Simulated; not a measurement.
# Te4Au2Cl2, PBE: a self-consistent calculation at fixed positions

Program: an electronic-structure code (development build), plane waves with its own PAW datasets. The cell matches entry 1510090 of the Crystallography Open Database, at 1.030 times its volume per atom.

## Input

Lengths are in Å, energies in eV and positions fractional. Keys for the starting density, mixing and convergence are left out.

```yaml
crystal:
  lattice:
    - [4.060364, 0.0, 0.0]
    - [2.030182, -5.993077, 0.0]
    - [0.0, 0.0, -8.861088]
  atoms:
    - { symbol: Te, position: [0.61077, 0.77846, 0.94839] }
    - { symbol: Te, position: [0.38923, 0.22154, 0.44839] }
    - { symbol: Te, position: [0.38923, 0.22154, 0.05161] }
    - { symbol: Te, position: [0.61077, 0.77846, 0.55161] }
    - { symbol: Au, position: [0.08659, 0.82682, 0.75] }
    - { symbol: Au, position: [0.91341, 0.17318, 0.25] }
    - { symbol: Cl, position: [0.8391, 0.3218, 0.75] }
    - { symbol: Cl, position: [0.1609, 0.6782, 0.25] }
kpoints:
  mp_grid: { grid: [5, 3, 2], shift: [0.0, 0.5, 0.0] }
magnetization:
  spin_polarized: false
scf:
  occupations: { method: fermi_dirac }
  lower_state_search: "off"
hamiltonian:
  pseudopotentials: { kind: paw }
  xc: pbe
basis:
  ecutwfc: 420
```

## Result

- Free energy: -56379.5302 eV per cell, -7047.4413 eV per atom (its zero depends on the PAW datasets)
- Energy extrapolated to zero smearing: -56379.5022 eV per cell
- Valence electrons: 116
- k-points at the start of the run: 16
- Spin: not polarised

Electrons near each atom are the smooth valence density's integral over a sphere (radii in Å: Te 1.40, Au 1.40, Cl 1.28). The spheres may overlap, only waves up to 11 Å⁻¹ are summed, and the values aren't ionic charges.

| Atom | Electrons |
|---|---|
| Te 1 | 14.01 |
| Te 2 | 14.01 |
| Te 3 | 14.01 |
| Te 4 | 14.01 |
| Au 5 | 17.89 |
| Au 6 | 17.89 |
| Cl 7 | 6.14 |
| Cl 8 | 6.14 |

Long-wave Fourier components of the smooth valence density, as its integral over the cell times exp(-iG·r), in electrons:

| h k l | d, Å | Re | Im |
|---|---|---|---|
| 0 1 0 | 5.993 | 19.9 | 0.00 |
| 0 1 1 | 4.964 | -33.8 | 0.00 |
| 0 1 -1 | 4.964 | 33.8 | 0.00 |
| 0 0 2 | 4.431 | -1.97 | 0.00 |
| 1 0 0 | 3.846 | -5.48 | 0.00 |
| 1 1 0 | 3.846 | -5.48 | 0.00 |
| 0 1 2 | 3.563 | -2.50 | 0.00 |
| 0 1 -2 | 3.563 | -2.50 | 0.00 |
| 1 0 1 | 3.528 | -2.10 | 0.00 |
| 1 0 -1 | 3.528 | 2.10 | 0.00 |
| 1 1 1 | 3.528 | 2.10 | 0.00 |
| 1 1 -1 | 3.528 | -2.10 | 0.00 |
| 0 2 0 | 2.997 | -52.7 | 0.00 |
| 1 0 2 | 2.904 | -45.1 | 0.00 |

This state isn't known to be the ground state.
